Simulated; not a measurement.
# Ca4HgP2, PBE with spin-orbit coupling: a self-consistent calculation at fixed positions

Program: an electronic-structure code (development build), plane waves with its own PAW datasets. The cell is a known structure type with other elements put in, then strained and with its atoms displaced. It was generated, and needn't be a real material.

## Input

Lengths are in Å, energies in eV and positions fractional. Keys for the starting density, mixing and convergence are left out.

```yaml
crystal:
  lattice:
    - [5.086228, 0.05033, 0.028422]
    - [-2.499527, 4.325606, 0.013524]
    - [0.019082, -2.846267, 8.599562]
  atoms:
    - { symbol: Ca, position: [0.168044, 0.428999, 0.639433] }
    - { symbol: Ca, position: [0.728767, 0.669612, 0.395741] }
    - { symbol: Hg, position: [0.999883, 0.992053, 0.981481] }
    - { symbol: P, position: [0.12127, 0.216916, 0.284733] }
    - { symbol: P, position: [0.977622, 0.78963, 0.710759] }
    - { symbol: Ca, position: [0.413061, 0.859859, 0.244584] }
    - { symbol: Ca, position: [0.65634, 0.270071, 0.804751] }
kpoints:
  mp_grid: { grid: [4, 4, 2], shift: [0.5, 0.5, 0.0] }
magnetization:
  noncollinear: true
  spin_orbit: true
scf:
  occupations: { method: fermi_dirac, width: 0.037 }
hamiltonian:
  pseudopotentials: { kind: paw_fr }
  xc: pbe
basis:
  ecutwfc: 420
```

## Result

- Free energy: -22634.7689 eV per cell, -3233.5384 eV per atom (its zero depends on the PAW datasets)
- Energy extrapolated to zero smearing: -22634.7630 eV per cell
- Valence electrons: 70
- k-points at the start of the run: 16
- Spin: spinor wavefunctions, with every site's spin moment under 0.01 μB

Electrons near each atom are the smooth valence density's integral over a sphere (radii in Å: Ca 1.40, Hg 1.40, P 1.39). The spheres may overlap, only waves up to 11 Å⁻¹ are summed, and the values aren't ionic charges.

| Atom | Electrons |
|---|---|
| Ca 1 | 8.67 |
| Ca 2 | 8.56 |
| Hg 3 | 18.69 |
| P 4 | 4.51 |
| P 5 | 4.77 |
| Ca 6 | 8.49 |
| Ca 7 | 8.52 |

Long-wave Fourier components of the smooth valence density, as its integral over the cell times exp(-iG·r), in electrons:

| h k l | d, Å | Re | Im |
|---|---|---|---|
| 0 0 1 | 8.617 | 6.90 | 3.08 |
| 1 0 0 | 4.377 | 13.7 | 1.32 |
| 0 0 2 | 4.309 | -2.23 | 7.35 |
| 1 -1 0 | 4.290 | 13.3 | 0.30 |
| 0 1 -1 | 4.281 | 9.58 | 1.93 |
| 1 0 -1 | 4.169 | 13.9 | -7.59 |
| 0 1 0 | 4.138 | 10.6 | 2.32 |
| 1 -1 1 | 4.129 | 11.9 | -6.69 |
| 1 0 1 | 3.681 | 8.16 | 8.13 |
| 1 -1 -1 | 3.605 | 3.61 | -1.89 |
| 0 1 -2 | 3.588 | 11.3 | -2.42 |
| 0 1 1 | 3.349 | 30.0 | -9.15 |
| 1 0 -2 | 3.337 | 30.2 | 5.79 |
| 1 -1 2 | 3.335 | 30.7 | 6.50 |

This state isn't known to be the ground state.
